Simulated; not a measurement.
# Sm2Se7Ge2K2, PBE: a self-consistent calculation at fixed positions

Program: an electronic-structure code (development build), plane waves with its own PAW datasets. The cell is a crystal's, with a point defect. It was generated, and needn't be a real material.

## Input

Lengths are in Å, energies in eV and positions fractional. Keys for the starting density, mixing and convergence are left out.

```yaml
crystal:
  lattice:
    - [6.710288, -0.027201, 0.024213]
    - [-0.028082, 6.996706, -0.005669]
    - [-2.745361, 0.004354, 8.376629]
  atoms:
    - { symbol: Sm, position: [0.267885, 0.295153, 0.447488] }
    - { symbol: Sm, position: [0.72763, 0.795726, 0.543614] }
    - { symbol: Se, position: [0.4883, 0.026295, 0.714647] }
    - { symbol: Se, position: [0.5061, 0.532138, 0.282885] }
    - { symbol: Se, position: [0.539678, 0.527514, 0.72144] }
    - { symbol: Se, position: [0.468438, 0.013173, 0.263508] }
    - { symbol: Ge, position: [0.278844, 0.776967, 0.681247] }
    - { symbol: Ge, position: [0.709506, 0.251217, 0.312055] }
    - { symbol: Se, position: [0.912748, 0.25945, 0.156461] }
    - { symbol: Se, position: [0.072069, 0.712889, 0.424257] }
    - { symbol: Se, position: [0.924979, 0.199395, 0.580537] }
    - { symbol: K, position: [0.761438, 0.790527, 0.071853] }
    - { symbol: K, position: [0.240413, 0.289205, 0.933661] }
kpoints:
  mp_grid: { grid: [3, 3, 2], shift: [0.0, 0.0, 0.5] }
magnetization:
  spin_polarized: false
scf:
  occupations: { method: fermi_dirac }
  lower_state_search: "off"
hamiltonian:
  pseudopotentials: { kind: paw }
  xc: pbe
basis:
  ecutwfc: 420
```

## Result

- Free energy: -66442.5035 eV per cell, -5110.9618 eV per atom (its zero depends on the PAW datasets)
- Energy extrapolated to zero smearing: -66441.6834 eV per cell
- Valence electrons: 190
- k-points at the start of the run: 9
- Spin: not polarised

Electrons near each atom are the smooth valence density's integral over a sphere (radii in Å: Sm 1.40, Se 1.40, Ge 1.40, K 1.40). The spheres may overlap, only waves up to 11 Å⁻¹ are summed, and the values aren't ionic charges.

| Atom | Electrons |
|---|---|
| Sm 1 | 13.62 |
| Sm 2 | 13.66 |
| Se 3 | 15.21 |
| Se 4 | 15.09 |
| Se 5 | 15.06 |
| Se 6 | 15.14 |
| Ge 7 | 13.23 |
| Ge 8 | 13.38 |
| Se 9 | 15.17 |
| Se 10 | 15.12 |
| Se 11 | 15.08 |
| K 12 | 7.81 |
| K 13 | 7.80 |

Long-wave Fourier components of the smooth valence density, as its integral over the cell times exp(-iG·r), in electrons:

| h k l | d, Å | Re | Im |
|---|---|---|---|
| 0 0 1 | 8.386 | -52.2 | -13.7 |
| 0 1 0 | 6.997 | 2.73 | -12.8 |
| 1 0 0 | 6.384 | -26.9 | 7.80 |
| 1 0 -1 | 6.058 | -16.2 | 13.0 |
| 0 1 -1 | 5.377 | 19.7 | -15.7 |
| 0 1 1 | 5.368 | -22.2 | -3.12 |
| 1 -1 0 | 4.735 | -4.90 | 15.6 |
| 1 1 0 | 4.697 | 4.00 | -8.78 |
| 1 -1 -1 | 4.595 | 6.72 | -6.23 |
| 1 1 -1 | 4.565 | -15.1 | -8.44 |
| 1 0 1 | 4.460 | 14.8 | -4.42 |
| 0 0 2 | 4.193 | -27.9 | -15.1 |
| 1 0 -2 | 4.138 | 34.8 | 5.48 |
| 1 -1 1 | 3.772 | 0.59 | 9.42 |

This state isn't known to be the ground state.
